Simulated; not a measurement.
# Ti8O16, PBEsol +U: a self-consistent calculation at fixed positions

Program: an electronic-structure code (development build), plane waves with its own PAW datasets. The cell is a crystal's, with a point defect. It was generated, and needn't be a real material.

## Input

Lengths are in Å, energies in eV and positions fractional. Keys for the starting density, mixing and convergence are left out.

```yaml
crystal:
  lattice:
    - [4.56388131, 4.56388131, 0.0]
    - [-4.56388131, 4.56388131, 0.0]
    - [0.0, 0.0, 5.88740688]
  atoms:
    - { symbol: Ti, position: [0.0, 0.0, 0.0], spin: 1.0 }
    - { symbol: Ti, position: [0.0, 0.0, 0.5] }
    - { symbol: Ti, position: [0.5, 0.5, 0.0] }
    - { symbol: Ti, position: [0.5, 0.5, 0.5] }
    - { symbol: Ti, position: [0.5, 0.0, 0.25] }
    - { symbol: Ti, position: [0.5, 0.0, 0.75] }
    - { symbol: Ti, position: [0.0, 0.5, 0.25] }
    - { symbol: Ti, position: [0.0, 0.5, 0.75] }
    - { symbol: O, position: [0.320848459, 0.0, 0.0] }
    - { symbol: O, position: [0.304, 0.0, 0.5] }
    - { symbol: O, position: [0.804, 0.5, 0.0] }
    - { symbol: O, position: [0.804, 0.5, 0.5] }
    - { symbol: O, position: [0.679151541, 0.0, 0.0] }
    - { symbol: O, position: [0.696, 0.0, 0.5] }
    - { symbol: O, position: [0.196, 0.5, 0.0] }
    - { symbol: O, position: [0.196, 0.5, 0.5] }
    - { symbol: O, position: [0.5, 0.696, 0.25] }
    - { symbol: O, position: [0.5, 0.696, 0.75] }
    - { symbol: O, position: [0.0, 0.206982118, 0.264007804] }
    - { symbol: O, position: [0.0, 0.206982118, 0.735992196] }
    - { symbol: O, position: [0.5, 0.304, 0.25] }
    - { symbol: O, position: [0.5, 0.304, 0.75] }
    - { symbol: O, position: [0.0, 0.793017882, 0.264007804] }
    - { symbol: O, position: [0.0, 0.793017882, 0.735992196] }
kpoints:
  mp_grid: { grid: [3, 3, 3], shift: [0.5, 0.5, 0.5] }
magnetization:
  spin_polarized: true
scf:
  occupations: { method: fermi_dirac }
hamiltonian:
  pseudopotentials: { kind: paw }
  xc: pbesol
  hubbard:
    projectors: all-electron-ortho-atomic
    sites: [{ species: Ti, l: d, u_eff: 4.92 }]
basis:
  ecutwfc: 420
total_charge: -1
```

## Result

- Free energy: -28753.8129 eV per cell, -1198.0755 eV per atom (its zero depends on the PAW datasets)
- Energy extrapolated to zero smearing: -28753.8128 eV per cell
- Valence electrons: 193
- k-points at the start of the run: 8
- Spin: collinear
- Total spin moment of the cell: about 1.0 μB

Electrons near each atom are the smooth valence density's integral over a sphere (radii in Å: Ti 1.40, O 0.95). The spheres may overlap, only waves up to 11 Å⁻¹ are summed, and the values aren't ionic charges. The spin moments are the program's own, from other spheres that don't overlap.

| Atom | Electrons | Spin moment, μB |
|---|---|---|
| Ti 1 | 11.38 | 0.71 |
| Ti 2 | 12.11 | 0.01 |
| Ti 3 | 12.01 | 0.00 |
| Ti 4 | 12.01 | 0.00 |
| Ti 5 | 12.26 | 0.00 |
| Ti 6 | 12.26 | 0.00 |
| Ti 7 | 12.24 | 0.01 |
| Ti 8 | 12.24 | 0.01 |
| O 9 | 5.85 | -0.01 |
| O 10 | 5.83 | 0.00 |
| O 11 | 5.82 | 0.00 |
| O 12 | 5.82 | 0.00 |
| O 13 | 5.85 | -0.01 |
| O 14 | 5.83 | 0.00 |
| O 15 | 5.82 | 0.00 |
| O 16 | 5.82 | 0.00 |
| O 17 | 5.82 | 0.00 |
| O 18 | 5.82 | 0.00 |
| O 19 | 5.82 | 0.00 |
| O 20 | 5.82 | 0.00 |
| O 21 | 5.82 | 0.00 |
| O 22 | 5.82 | 0.00 |
| O 23 | 5.82 | 0.00 |
| O 24 | 5.82 | 0.00 |

Long-wave Fourier components of the smooth valence density, as its integral over the cell times exp(-iG·r), in electrons:

| h k l | d, Å | Re | Im |
|---|---|---|---|
| 0 1 0 | 6.454 | -1.45 | 0.00 |
| 1 0 0 | 6.454 | -0.93 | 0.00 |
| 0 0 1 | 5.887 | -1.97 | 0.00 |
| 1 1 0 | 4.564 | -2.40 | 0.00 |
| 1 -1 0 | 4.564 | -2.40 | 0.00 |
| 0 1 1 | 4.350 | -0.42 | 0.00 |
| 0 1 -1 | 4.350 | -0.42 | 0.00 |
| 1 0 1 | 4.350 | -2.84 | 0.00 |
| 1 0 -1 | 4.350 | -2.84 | 0.00 |
| 1 1 1 | 3.607 | -1.36 | 0.00 |
| 1 1 -1 | 3.607 | -1.36 | 0.00 |
| 1 -1 1 | 3.607 | -1.36 | 0.00 |
| 1 -1 -1 | 3.607 | -1.36 | 0.00 |
| 0 2 0 | 3.227 | 66.3 | 0.00 |

This state isn't known to be the ground state.
